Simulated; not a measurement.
# Be2Cl4Cu2S2, r2SCAN0: a self-consistent calculation at fixed positions

Program: an electronic-structure code (development build), plane waves with its own PAW datasets. The cell is a known structure type with other elements put in, at an estimated volume. It was generated, and needn't be a real material.

## Input

Lengths are in Å, energies in eV and positions fractional. Keys for the starting density, mixing and convergence are left out.

```yaml
crystal:
  lattice:
    - [3.719447, 0.0, 0.0]
    - [1.859723, -5.991037, 0.0]
    - [0.0, 0.0, -8.056459]
  atoms:
    - { symbol: Be, position: [0.2997, 0.4006, 0.75] }
    - { symbol: Be, position: [0.7003, 0.5994, 0.25] }
    - { symbol: Cl, position: [0.35239, 0.29522, 0.43825] }
    - { symbol: Cl, position: [0.64761, 0.70478, 0.93825] }
    - { symbol: Cl, position: [0.64761, 0.70478, 0.56175] }
    - { symbol: Cl, position: [0.35239, 0.29522, 0.06175] }
    - { symbol: Cu, position: [0.0, 0.0, 0.5] }
    - { symbol: Cu, position: [0.0, 0.0, 0.0] }
    - { symbol: S, position: [0.93727, 0.12546, 0.75] }
    - { symbol: S, position: [0.06273, 0.87454, 0.25] }
kpoints:
  mp_grid: { grid: [3, 2, 1], shift: [0, 0, 0] }
magnetization:
  spin_polarized: false
scf:
  occupations: { method: fermi_dirac }
hamiltonian:
  pseudopotentials: { kind: paw }
  xc: r2scan0
basis:
  ecutwfc: 500
```

## Result

The hybrid ran on the mesh above. Its free energy and density were then corrected to a 5×3×3 mesh, by adding the change that an r2SCAN run showed between the two meshes.

- Free energy: -19592.5441 eV per cell, -1959.2544 eV per atom (its zero depends on the PAW datasets)
- Valence electrons: 82
- k-points at the start of the run: 4
- Spin: not polarised

Electrons near each atom are the smooth valence density's integral over a sphere (radii in Å: Be 1.31, Cl 1.28, Cu 1.40, S 1.32). The spheres may overlap, only waves up to 11 Å⁻¹ are summed, and the values aren't ionic charges.

| Atom | Electrons |
|---|---|
| Be 1 | 1.02 |
| Be 2 | 1.02 |
| Cl 3 | 6.20 |
| Cl 4 | 6.20 |
| Cl 5 | 6.20 |
| Cl 6 | 6.20 |
| Cu 7 | 18.64 |
| Cu 8 | 18.64 |
| S 9 | 5.50 |
| S 10 | 5.50 |

Long-wave Fourier components of the smooth valence density, as its integral over the cell times exp(-iG·r), in electrons:

| h k l | d, Å | Re | Im |
|---|---|---|---|
| 0 1 0 | 5.991 | 33.4 | 0.00 |
| 0 1 1 | 4.808 | -0.27 | 0.00 |
| 0 1 -1 | 4.808 | 0.27 | 0.00 |
| 0 0 2 | 4.028 | 36.8 | 0.00 |
| 1 0 0 | 3.552 | 26.4 | 0.00 |
| 1 1 0 | 3.552 | 26.4 | 0.00 |
| 0 1 2 | 3.343 | 23.2 | 0.00 |
| 0 1 -2 | 3.343 | 23.2 | 0.00 |
| 1 0 1 | 3.250 | -6.36 | 0.00 |
| 1 0 -1 | 3.250 | 6.36 | 0.00 |
| 1 1 1 | 3.250 | 6.36 | 0.00 |
| 1 1 -1 | 3.250 | -6.36 | 0.00 |
| 0 2 0 | 2.995 | 17.0 | 0.00 |
| 0 2 1 | 2.808 | 6.58 | 0.00 |

This state isn't known to be the ground state.
